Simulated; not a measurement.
# Mg2Cr4O8, a composed functional: a self-consistent calculation at fixed positions

Program: an electronic-structure code (development build), plane waves with its own PAW datasets. The cell is disordered. It was generated, and needn't be a real material.

## Input

Lengths are in Å, energies in eV and positions fractional. Keys for the starting density, mixing and convergence are left out.

```yaml
crystal:
  lattice:
    - [5.424414, -1.105728, -0.210514]
    - [1.097972, 5.325402, -0.171364]
    - [-1.07267, 0.263144, 5.06825]
  atoms:
    - { symbol: Mg, position: [0.462221, 0.986104, 0.391912] }
    - { symbol: Mg, position: [0.600519, 0.513125, 0.468527] }
    - { symbol: Cr, position: [0.779914, 0.986243, 0.881385] }
    - { symbol: Cr, position: [0.375271, 0.270861, 0.788902] }
    - { symbol: Cr, position: [0.156845, 0.667254, 0.001506] }
    - { symbol: Cr, position: [0.080162, 0.593018, 0.479022] }
    - { symbol: O, position: [0.799496, 0.387904, 0.167549] }
    - { symbol: O, position: [0.564782, 0.59261, 0.032271] }
    - { symbol: O, position: [0.41978, 0.748404, 0.749427] }
    - { symbol: O, position: [0.119843, 0.203354, 0.372112] }
    - { symbol: O, position: [0.75868, 0.796306, 0.246165] }
    - { symbol: O, position: [0.299635, 0.317239, 0.178871] }
    - { symbol: O, position: [0.034577, 0.031715, 0.619882] }
    - { symbol: O, position: [0.818061, 0.10474, 0.314532] }
kpoints:
  mp_grid: { grid: [4, 4, 4], shift: [0.5, 0.5, 0.5] }
magnetization:
  spin_polarized: false
scf:
  occupations: { method: gaussian, width: 0.0236 }
  lower_state_search: "off"
hamiltonian:
  pseudopotentials: { kind: paw }
  xc: { exchange: { b88: 0.58, rpw86: 0.42 }, correlation: lyp }
basis:
  ecutwfc: 420
```

## Result

- Free energy: -21970.1134 eV per cell, -1569.2938 eV per atom (its zero depends on the PAW datasets)
- Energy extrapolated to zero smearing: -21970.1104 eV per cell
- Valence electrons: 124
- k-points at the start of the run: 32
- Spin: not polarised

Electrons near each atom are the smooth valence density's integral over a sphere (radii in Å: Mg 1.40, Cr 1.40, O 0.95). The spheres may overlap, only waves up to 11 Å⁻¹ are summed, and the values aren't ionic charges.

| Atom | Electrons |
|---|---|
| Mg 1 | 9.28 |
| Mg 2 | 9.23 |
| Cr 3 | 13.10 |
| Cr 4 | 13.23 |
| Cr 5 | 13.18 |
| Cr 6 | 13.31 |
| O 7 | 5.55 |
| O 8 | 5.57 |
| O 9 | 5.58 |
| O 10 | 5.56 |
| O 11 | 5.62 |
| O 12 | 5.62 |
| O 13 | 5.53 |
| O 14 | 5.57 |

Long-wave Fourier components of the smooth valence density, as its integral over the cell times exp(-iG·r), in electrons:

| h k l | d, Å | Re | Im |
|---|---|---|---|
| 0 1 0 | 5.439 | -3.89 | 3.28 |
| 1 0 0 | 5.364 | -2.41 | -4.59 |
| 0 0 1 | 5.021 | -2.73 | -4.64 |
| 1 0 -1 | 4.231 | -12.2 | 9.07 |
| 1 -1 0 | 3.824 | 4.90 | 8.22 |
| 1 1 0 | 3.815 | -1.70 | 18.7 |
| 0 1 -1 | 3.732 | 0.63 | -2.21 |
| 0 1 1 | 3.648 | -1.03 | 11.4 |
| 1 1 -1 | 3.368 | 18.3 | 7.86 |
| 1 -1 -1 | 3.312 | 3.11 | -0.19 |
| 1 0 1 | 3.280 | 6.16 | -3.03 |
| 1 -1 1 | 2.829 | 1.20 | 12.9 |
| 1 1 1 | 2.789 | -4.23 | 19.7 |
| 0 2 0 | 2.719 | 5.99 | -13.9 |

This state isn't known to be the ground state.
